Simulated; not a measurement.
# SmFe5, PBE: a self-consistent calculation at fixed positions

Program: an electronic-structure code (development build), plane waves with its own PAW datasets. The cell is strained, with displaced atoms. It was generated, and needn't be a real material.

## Input

Lengths are in Å, energies in eV and positions fractional. Keys for the starting density, mixing and convergence are left out.

```yaml
crystal:
  lattice:
    - [5.001417, 0.11464, 0.053772]
    - [-2.401428, 4.37118, -0.001679]
    - [0.044991, 0.024353, 4.226666]
  atoms:
    - { symbol: Sm, position: [0.019781, 0.001081, 0.008062] }
    - { symbol: Fe, position: [0.362272, 0.686313, 0.023839] }
    - { symbol: Fe, position: [0.663173, 0.340724, 0.004667] }
    - { symbol: Fe, position: [0.487255, 0.995217, 0.519251] }
    - { symbol: Fe, position: [0.495452, 0.491242, 0.50306] }
    - { symbol: Fe, position: [0.97047, 0.482232, 0.513699] }
kpoints:
  mp_grid: { grid: [4, 4, 4], shift: [0.5, 0.0, 0.5] }
magnetization:
  spin_polarized: false
scf:
  occupations: { method: fermi_dirac }
  lower_state_search: "off"
hamiltonian:
  pseudopotentials: { kind: paw }
  xc: pbe
basis:
  ecutwfc: 420
```

## Result

- Free energy: -30640.3582 eV per cell, -5106.7264 eV per atom (its zero depends on the PAW datasets)
- Energy extrapolated to zero smearing: -30639.8294 eV per cell
- Valence electrons: 96
- k-points at the start of the run: 32
- Spin: not polarised

Electrons near each atom are the smooth valence density's integral over a sphere (radii in Å: Sm 1.40, Fe 1.40). The spheres may overlap, only waves up to 11 Å⁻¹ are summed, and the values aren't ionic charges.

| Atom | Electrons |
|---|---|
| Sm 1 | 13.73 |
| Fe 2 | 15.68 |
| Fe 3 | 15.75 |
| Fe 4 | 15.75 |
| Fe 5 | 15.82 |
| Fe 6 | 15.69 |

Long-wave Fourier components of the smooth valence density, as its integral over the cell times exp(-iG·r), in electrons:

| h k l | d, Å | Re | Im |
|---|---|---|---|
| 1 0 0 | 4.438 | -18.0 | 0.85 |
| 0 1 0 | 4.425 | -14.4 | -0.86 |
| 1 -1 0 | 4.269 | -13.9 | -3.44 |
| 0 0 1 | 4.226 | -2.01 | 0.06 |
| 1 0 1 | 3.098 | 5.90 | -0.60 |
| 0 1 1 | 3.072 | 11.0 | 2.93 |
| 0 1 -1 | 3.040 | 8.16 | 1.72 |
| 1 0 -1 | 3.024 | 8.02 | -1.03 |
| 1 -1 1 | 3.023 | 11.1 | -1.13 |
| 1 -1 -1 | 2.984 | 8.35 | 2.20 |
| 1 1 0 | 2.592 | 17.6 | -7.69 |
| 2 -1 0 | 2.498 | 16.8 | -4.49 |
| 1 -2 0 | 2.491 | 16.9 | 1.30 |
| 1 1 1 | 2.230 | 32.5 | -4.40 |

This state isn't known to be the ground state.
